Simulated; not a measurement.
# TlZn4C3, HSE06: a self-consistent calculation at fixed positions

Program: an electronic-structure code (development build), plane waves with its own PAW datasets. The cell is a known structure type with other elements put in, at an estimated volume. It was generated, and needn't be a real material.

## Input

Lengths are in Å, energies in eV and positions fractional. Keys for the starting density, mixing and convergence are left out.

```yaml
crystal:
  lattice:
    - [3.545861, 0.0, 0.0]
    - [0.0, 3.545861, 0.0]
    - [0.0, 0.0, 8.795427]
  atoms:
    - { symbol: Tl, position: [0.0, 0.0, 0.5] }
    - { symbol: Zn, position: [0.0, 0.5, 0.15773] }
    - { symbol: Zn, position: [0.5, 0.0, 0.15773] }
    - { symbol: Zn, position: [0.0, 0.5, 0.84227] }
    - { symbol: Zn, position: [0.5, 0.0, 0.84227] }
    - { symbol: C, position: [0.5, 0.5, 0.28642] }
    - { symbol: C, position: [0.5, 0.5, 0.71358] }
    - { symbol: C, position: [0.0, 0.0, 0.0] }
kpoints:
  mp_grid: { grid: [3, 3, 1], shift: [0, 0, 0] }
magnetization:
  spin_polarized: false
scf:
  occupations: { method: fermi_dirac }
hamiltonian:
  pseudopotentials: { kind: paw }
  xc: hse06
basis:
  ecutwfc: 420
```

## Result

The hybrid ran on the mesh above. Its free energy and density were then corrected to a 5×5×2 mesh, by adding the change that a PBE run showed between the two meshes.

- Free energy: -25466.0428 eV per cell, -3183.2553 eV per atom (its zero depends on the PAW datasets)
- Valence electrons: 73
- k-points at the start of the run: 3
- Spin: not polarised

Electrons near each atom are the smooth valence density's integral over a sphere (radii in Å: Tl 1.40, Zn 1.40, C 1.06). The spheres may overlap, only waves up to 11 Å⁻¹ are summed, and the values aren't ionic charges.

| Atom | Electrons |
|---|---|
| Tl 1 | 11.16 |
| Zn 2 | 11.80 |
| Zn 3 | 11.80 |
| Zn 4 | 11.80 |
| Zn 5 | 11.80 |
| C 6 | 3.51 |
| C 7 | 3.51 |
| C 8 | 3.65 |

Long-wave Fourier components of the smooth valence density, as its integral over the cell times exp(-iG·r), in electrons:

| h k l | d, Å | Re | Im |
|---|---|---|---|
| 0 0 1 | 8.795 | 15.1 | 0.00 |
| 0 0 2 | 4.398 | -9.05 | 0.00 |
| 0 1 0 | 3.546 | 5.24 | 0.00 |
| 1 0 0 | 3.546 | 5.24 | 0.00 |
| 0 1 1 | 3.289 | -3.78 | 0.00 |
| 0 1 -1 | 3.289 | -3.78 | 0.00 |
| 1 0 1 | 3.289 | -3.78 | 0.00 |
| 1 0 -1 | 3.289 | -3.78 | 0.00 |
| 0 0 3 | 2.932 | -34.4 | 0.00 |
| 0 1 2 | 2.760 | 12.2 | 0.00 |
| 0 1 -2 | 2.760 | 12.2 | 0.00 |
| 1 0 2 | 2.760 | 12.2 | 0.00 |
| 1 0 -2 | 2.760 | 12.2 | 0.00 |
| 1 1 0 | 2.507 | -19.3 | 0.00 |

This state isn't known to be the ground state.
